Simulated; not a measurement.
# Ga2H2Ge2Ca2RuSi3, PBE: a self-consistent calculation at fixed positions

Program: an electronic-structure code (development build), plane waves with its own PAW datasets. The cell is a stack of two films. It was generated, and needn't be a real material.

## Input

Lengths are in Å, energies in eV and positions fractional. Keys for the starting density, mixing and convergence are left out.

```yaml
crystal:
  lattice:
    - [4.277336, 0.067425, -0.031009]
    - [0.06242, 3.910221, -0.079866]
    - [-0.087415, -0.243194, 12.271515]
  atoms:
    - { symbol: Ga, position: [0.60573, 0.524426, 0.275812] }
    - { symbol: Ga, position: [0.605141, 0.038299, 0.600158] }
    - { symbol: H, position: [0.981675, 0.537127, 0.273415] }
    - { symbol: H, position: [0.961461, 0.026183, 0.60601] }
    - { symbol: Ge, position: [0.475823, 0.025886, 0.167386] }
    - { symbol: Ge, position: [0.47105, 0.528404, 0.490432] }
    - { symbol: Ca, position: [0.043825, 0.53375, 0.059973] }
    - { symbol: Ca, position: [0.046461, 0.038708, 0.384826] }
    - { symbol: Ru, position: [0.499858, 0.865616, 0.902743] }
    - { symbol: Si, position: [0.988191, 0.851056, 0.758245] }
    - { symbol: Si, position: [0.996583, 0.355308, 0.897507] }
    - { symbol: Si, position: [0.500268, 0.347397, 0.761068] }
kpoints:
  mp_grid: { grid: [4, 5, 2], shift: [0.5, 0.5, 0.5] }
magnetization:
  spin_polarized: false
scf:
  occupations: { method: fermi_dirac }
  lower_state_search: "off"
hamiltonian:
  pseudopotentials: { kind: paw }
  xc: pbe
basis:
  ecutwfc: 420
```

## Result

- Free energy: -27603.9066 eV per cell, -2300.3255 eV per atom (its zero depends on the PAW datasets)
- Energy extrapolated to zero smearing: -27603.8129 eV per cell
- Valence electrons: 104
- k-points at the start of the run: 20
- Spin: not polarised

Electrons near each atom are the smooth valence density's integral over a sphere (radii in Å: Ga 1.40, H 0.66, Ge 1.40, Ca 1.40, Ru 1.40, Si 1.40). The spheres may overlap, only waves up to 11 Å⁻¹ are summed, and the values aren't ionic charges.

| Atom | Electrons |
|---|---|
| Ga 1 | 12.38 |
| Ga 2 | 12.55 |
| H 3 | 0.68 |
| H 4 | 0.68 |
| Ge 5 | 13.00 |
| Ge 6 | 13.02 |
| Ca 7 | 8.85 |
| Ca 8 | 8.48 |
| Ru 9 | 14.97 |
| Si 10 | 3.21 |
| Si 11 | 3.61 |
| Si 12 | 3.30 |

Long-wave Fourier components of the smooth valence density, as its integral over the cell times exp(-iG·r), in electrons:

| h k l | d, Å | Re | Im |
|---|---|---|---|
| 0 0 1 | 12.263 | -2.18 | -9.38 |
| 0 0 2 | 6.132 | 4.98 | 1.93 |
| 1 0 0 | 4.275 | -34.1 | 5.72 |
| 0 0 3 | 4.088 | -11.1 | 16.4 |
| 1 0 -1 | 4.054 | 7.01 | -6.09 |
| 1 0 1 | 4.020 | 4.47 | -4.76 |
| 0 1 0 | 3.906 | 6.39 | 6.42 |
| 0 1 -1 | 3.766 | 6.54 | -2.75 |
| 0 1 1 | 3.680 | 0.99 | 17.3 |
| 1 0 -2 | 3.529 | -1.99 | -11.8 |
| 1 0 2 | 3.485 | 4.76 | -1.55 |
| 0 1 -2 | 3.356 | 4.43 | 10.6 |
| 0 1 2 | 3.237 | -12.4 | -3.64 |
| 0 0 4 | 3.066 | -6.87 | 1.40 |

This state isn't known to be the ground state.
